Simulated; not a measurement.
# Ta2S4Sn2, r2SCAN: a self-consistent calculation at fixed positions

Program: an electronic-structure code (development build), plane waves with its own PAW datasets. The cell is a known structure type with other elements put in, at an estimated volume, with no exact symmetry. It was generated, and needn't be a real material.

## Input

Lengths are in Å, energies in eV and positions fractional. Keys for the starting density, mixing and convergence are left out.

```yaml
crystal:
  lattice:
    - [1.6663004, 2.80735573, -0.01652454]
    - [-1.65315142, 2.79976348, 0.02223294]
    - [-0.20440898, 0.01738464, 16.81057741]
  atoms:
    - { symbol: Ta, position: [0.334888, 0.341577, 0.242757] }
    - { symbol: Ta, position: [0.702693, 0.656318, 0.750561] }
    - { symbol: S, position: [0.003896, 0.976957, 0.163294] }
    - { symbol: S, position: [0.954146, 0.946848, 0.65481] }
    - { symbol: S, position: [0.003179, 0.97744, 0.335468] }
    - { symbol: S, position: [0.023897, 0.000873, 0.843496] }
    - { symbol: Sn, position: [0.982423, 0.972876, 0.001899] }
    - { symbol: Sn, position: [0.998227, 0.938829, 0.505878] }
kpoints:
  mp_grid: { grid: [6, 6, 1], shift: [0.5, 0.5, 0.0] }
magnetization:
  spin_polarized: false
scf:
  occupations: { method: fermi_dirac }
  lower_state_search: "off"
hamiltonian:
  pseudopotentials: { kind: paw }
  xc: r2scan
basis:
  ecutwfc: 500
```

## Result

- Free energy: -35595.1125 eV per cell, -4449.3891 eV per atom (its zero depends on the PAW datasets)
- Energy extrapolated to zero smearing: -35595.0757 eV per cell
- Valence electrons: 78
- k-points at the start of the run: 18
- Spin: not polarised

Electrons near each atom are the smooth valence density's integral over a sphere (radii in Å: Ta 1.40, S 1.32, Sn 1.40). The spheres may overlap, only waves up to 11 Å⁻¹ are summed, and the values aren't ionic charges.

| Atom | Electrons |
|---|---|
| Ta 1 | 11.73 |
| Ta 2 | 11.49 |
| S 3 | 5.88 |
| S 4 | 5.71 |
| S 5 | 5.60 |
| S 6 | 5.62 |
| Sn 7 | 12.15 |
| Sn 8 | 12.16 |

Long-wave Fourier components of the smooth valence density, as the integral over the cell of the density times exp(-iG·r), in electrons:

| h k l | d, Å | Re | Im |
|---|---|---|---|
| 0 0 1 | 16.807 | 0.62 | 0.02 |
| 0 0 2 | 8.403 | -6.99 | -2.29 |
| 0 0 3 | 5.602 | -1.47 | 2.23 |
| 0 0 4 | 4.202 | 28.0 | -0.70 |
| 0 0 5 | 3.361 | 2.02 | 0.76 |
| 1 0 0 | 2.862 | 20.0 | 1.71 |
| 0 1 0 | 2.850 | 17.4 | 5.59 |
| 1 0 -1 | 2.830 | 11.3 | -1.30 |
| 0 1 1 | 2.820 | -9.95 | -2.33 |
| 1 0 1 | 2.812 | -11.5 | 1.21 |
| 1 1 0 | 2.804 | 16.6 | 7.43 |
| 0 0 6 | 2.801 | 12.4 | -3.50 |
| 0 1 -1 | 2.800 | 10.6 | -2.09 |
| 1 1 1 | 2.766 | 9.84 | -2.95 |

This state isn't known to be the ground state.
